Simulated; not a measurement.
# CuH3Tb, PBE +U: a self-consistent calculation at fixed positions

Program: an electronic-structure code (development build), plane waves with its own PAW datasets. The cell is a known structure type with other elements put in, at an estimated volume. It was generated, and needn't be a real material.

## Input

Lengths are in Å, energies in eV and positions fractional. Keys for the starting density, mixing and convergence are left out.

```yaml
crystal:
  lattice:
    - [3.64827367, 0.0, 0.0]
    - [0.0, 3.64827367, 0.0]
    - [0.0, 0.0, 3.64827367]
  atoms:
    - { symbol: Cu, position: [0.0, 0.0, 0.0] }
    - { symbol: H, position: [0.5, 0.0, 0.0] }
    - { symbol: H, position: [0.0, 0.5, 0.0] }
    - { symbol: H, position: [0.0, 0.0, 0.5] }
    - { symbol: Tb, position: [0.5, 0.5, 0.5] }
kpoints:
  mp_grid: { grid: [5, 5, 5], shift: [0.5, 0.5, 0.5] }
magnetization:
  spin_polarized: true
scf:
  occupations: { method: fermi_dirac }
hamiltonian:
  pseudopotentials: { kind: paw }
  xc: pbe
  hubbard:
    projectors: all-electron-ortho-atomic
    sites:
      - { species: Cu, l: d, u_eff: 6.5 }
      - { species: Tb, l: f, u_eff: 2.86 }
basis:
  ecutwfc: 420
```

## Result

- Free energy: -16616.6542 eV per cell, -3323.3308 eV per atom (its zero depends on the PAW datasets)
- Energy extrapolated to zero smearing: -16616.6108 eV per cell
- Valence electrons: 41
- k-points at the start of the run: 63 (the crystal's symmetry wasn't imposed)
- Spin: collinear
- Total spin moment of the cell: about 6.0 μB

Electrons near each atom are the smooth valence density's integral over a sphere (radii in Å: Cu 1.40, H 0.66, Tb 1.40). The spheres may overlap, only waves up to 11 Å⁻¹ are summed, and the values aren't ionic charges. The spin moments are the program's own, from other spheres that don't overlap.

| Atom | Electrons | Spin moment, μB |
|---|---|---|
| Cu 1 | 18.84 | 0.00 |
| H 2 | 0.66 | -0.02 |
| H 3 | 0.66 | -0.02 |
| H 4 | 0.66 | -0.02 |
| Tb 5 | 16.91 | 5.70 |

Long-wave Fourier components of the smooth valence density, as its integral over the cell times exp(-iG·r), in electrons:

| h k l | d, Å | Re | Im |
|---|---|---|---|
| 0 0 1 | 3.648 | 3.33 | 0.00 |
| 0 1 0 | 3.648 | 3.33 | 0.00 |
| 1 0 0 | 3.648 | 3.33 | 0.00 |
| 0 1 1 | 2.580 | 23.1 | 0.00 |
| 0 1 -1 | 2.580 | 23.1 | 0.00 |
| 1 0 1 | 2.580 | 23.1 | 0.00 |
| 1 0 -1 | 2.580 | 23.1 | 0.00 |
| 1 1 0 | 2.580 | 23.1 | 0.00 |
| 1 -1 0 | 2.580 | 23.1 | 0.00 |
| 1 1 1 | 2.106 | 2.21 | 0.00 |
| 1 1 -1 | 2.106 | 2.24 | 0.00 |
| 1 -1 1 | 2.106 | 2.24 | 0.00 |
| 1 -1 -1 | 2.106 | 2.24 | 0.00 |
| 0 0 2 | 1.824 | 18.4 | 0.00 |

This state isn't known to be the ground state. An open f shell has many self-consistent states, and a run often ends in a higher one.
